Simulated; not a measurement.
# La4Se3O4, a composed functional: a self-consistent calculation at fixed positions

Program: an electronic-structure code (development build), plane waves with its own PAW datasets. The cell matches entry 4305043 of the Crystallography Open Database, at 0.981 times its volume per atom.

## Input

Lengths are in Å, energies in eV and positions fractional. Keys for the starting density, mixing and convergence are left out.

```yaml
crystal:
  lattice:
    - [-8.52453715, 0.0, 0.0]
    - [0.0, -2.03410873, 6.54035709]
    - [0.0, 2.03410873, 6.54035709]
  atoms:
    - { symbol: La, position: [0.0, 1.0e-05, 1.0e-05] }
    - { symbol: La, position: [0.5, 0.01807, 0.01807] }
    - { symbol: La, position: [0.76359, 0.6856, 0.6856] }
    - { symbol: La, position: [0.23641, 0.6856, 0.6856] }
    - { symbol: Se, position: [0.6431, 0.35729, 0.35729] }
    - { symbol: Se, position: [0.3569, 0.35729, 0.35729] }
    - { symbol: Se, position: [0.0, 0.31153, 0.31153] }
    - { symbol: O, position: [0.7562, 0.0897, 0.0897] }
    - { symbol: O, position: [0.2438, 0.0897, 0.0897] }
    - { symbol: O, position: [0.0, 0.5871, 0.5871] }
    - { symbol: O, position: [0.5, 0.6169, 0.6169] }
kpoints:
  mp_grid: { grid: [2, 5, 5], shift: [0.5, 0.5, 0.5] }
magnetization:
  spin_polarized: false
scf:
  occupations: { method: fermi_dirac }
  lower_state_search: "off"
hamiltonian:
  pseudopotentials: { kind: paw }
  xc: { exchange: { rpbe: 0.84, slater: 0.16 }, correlation: pbe }
basis:
  ecutwfc: 420
```

## Result

- Free energy: -43526.8562 eV per cell, -3956.9869 eV per atom (its zero depends on the PAW datasets)
- Energy extrapolated to zero smearing: -43526.8562 eV per cell
- Valence electrons: 116
- k-points at the start of the run: 9
- Spin: not polarised

Electrons near each atom are the smooth valence density's integral over a sphere (radii in Å: La 1.40, Se 1.40, O 0.95). The spheres may overlap, only waves up to 11 Å⁻¹ are summed, and the values aren't ionic charges.

| Atom | Electrons |
|---|---|
| La 1 | 8.29 |
| La 2 | 8.31 |
| La 3 | 8.28 |
| La 4 | 8.28 |
| Se 5 | 15.06 |
| Se 6 | 15.06 |
| Se 7 | 15.04 |
| O 8 | 5.70 |
| O 9 | 5.70 |
| O 10 | 5.72 |
| O 11 | 5.68 |

Long-wave Fourier components of the smooth valence density, as its integral over the cell times exp(-iG·r), in electrons:

| h k l | d, Å | Re | Im |
|---|---|---|---|
| 1 0 0 | 8.524 | -1.62 | 0.00 |
| 0 1 1 | 6.540 | -3.73 | 3.22 |
| 1 1 1 | 5.189 | -4.73 | -6.18 |
| 1 -1 -1 | 5.189 | -4.73 | 6.18 |
| 2 0 0 | 4.262 | 7.44 | 0.00 |
| 0 0 1 | 3.885 | -13.0 | -20.7 |
| 0 1 0 | 3.885 | -13.0 | -20.7 |
| 2 1 1 | 3.571 | 8.51 | 9.01 |
| 2 -1 -1 | 3.571 | 8.51 | -9.01 |
| 1 0 1 | 3.535 | 4.20 | 0.90 |
| 1 0 -1 | 3.535 | 4.20 | -0.90 |
| 1 1 0 | 3.535 | 4.20 | 0.90 |
| 1 -1 0 | 3.535 | 4.20 | -0.90 |
| 0 2 2 | 3.270 | -25.6 | -26.5 |

This state isn't known to be the ground state.
